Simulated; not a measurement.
# O3LaV, r2SCAN with spin-orbit coupling: a self-consistent calculation at fixed positions

Program: an electronic-structure code (development build), plane waves with its own PAW datasets. The cell is strained, with displaced atoms. It was generated, and needn't be a real material.

## Input

Lengths are in Å, energies in eV and positions fractional. Keys for the starting density, mixing and convergence are left out.

```yaml
crystal:
  lattice:
    - [3.938606, 0.033913, 0.044213]
    - [0.033913, 3.799605, -0.05817]
    - [0.044213, -0.05817, 3.85403]
  atoms:
    - { symbol: O, position: [0.520366, 0.5015, 0.971977] }
    - { symbol: O, position: [0.007253, 0.492474, 0.488053] }
    - { symbol: O, position: [0.525039, 0.000847, 0.504671] }
    - { symbol: La, position: [0.017489, 0.008518, 0.003216] }
    - { symbol: V, position: [0.540814, 0.492697, 0.501562], spin: 2, spin_axis: [0.01147, -0.01509, 0.99982] }
kpoints:
  mp_grid: { grid: [5, 5, 5], shift: [0.0, 0.0, 0.5] }
magnetization:
  noncollinear: true
  spin_orbit: true
scf:
  occupations: { method: methfessel_paxton, width: 0.2967 }
hamiltonian:
  pseudopotentials: { kind: paw_fr }
  xc: r2scan
basis:
  ecutwfc: 500
```

## Result

- Free energy: -10880.4513 eV per cell, -2176.0903 eV per atom (its zero depends on the PAW datasets)
- Energy extrapolated to zero smearing: -10880.4490 eV per cell
- Valence electrons: 42
- k-points at the start of the run: 125
- Spin: spinor wavefunctions
- Total spin moment of the cell: about (0.0, 0.0, 2.0) μB

Electrons near each atom are the smooth valence density's integral over a sphere (radii in Å: O 0.95, La 1.40, V 1.40). The spheres may overlap, only waves up to 11 Å⁻¹ are summed, and the values aren't ionic charges. The spin moments are the program's own, under a smooth weight round each atom that overlaps its neighbours', so an atom can show some of a neighbour's spin and they needn't add up to the total.

| Atom | Electrons | Spin moment (x, y, z), μB |
|---|---|---|
| O 1 | 5.82 | 0.00, 0.00, 0.23 |
| O 2 | 5.81 | 0.00, 0.00, 0.24 |
| O 3 | 5.82 | 0.00, 0.00, 0.21 |
| La 4 | 8.12 | 0.00, 0.00, 0.08 |
| V 5 | 13.77 | 0.02, -0.02, 1.55 |

Long-wave Fourier components of the smooth valence density, as the integral over the cell of the density times exp(-iG·r), in electrons:

| h k l | d, Å | Re | Im |
|---|---|---|---|
| 1 0 0 | 3.937 | -8.72 | 3.08 |
| 0 0 1 | 3.852 | -9.17 | 0.64 |
| 0 1 0 | 3.798 | -9.11 | -0.97 |
| 1 0 1 | 2.786 | 6.66 | -3.69 |
| 1 1 0 | 2.759 | 6.75 | -2.10 |
| 0 1 -1 | 2.747 | 6.98 | 0.90 |
| 1 0 -1 | 2.722 | 6.75 | -0.94 |
| 1 -1 0 | 2.709 | 6.45 | -1.95 |
| 0 1 1 | 2.664 | 6.63 | 0.00 |
| 1 -1 1 | 2.256 | 6.56 | 1.37 |
| 1 1 -1 | 2.249 | 6.17 | -0.83 |
| 1 1 1 | 2.236 | 6.25 | 0.79 |
| 1 -1 -1 | 2.178 | 5.93 | -0.23 |
| 2 0 0 | 1.969 | 14.9 | -4.98 |

This state isn't known to be the ground state.
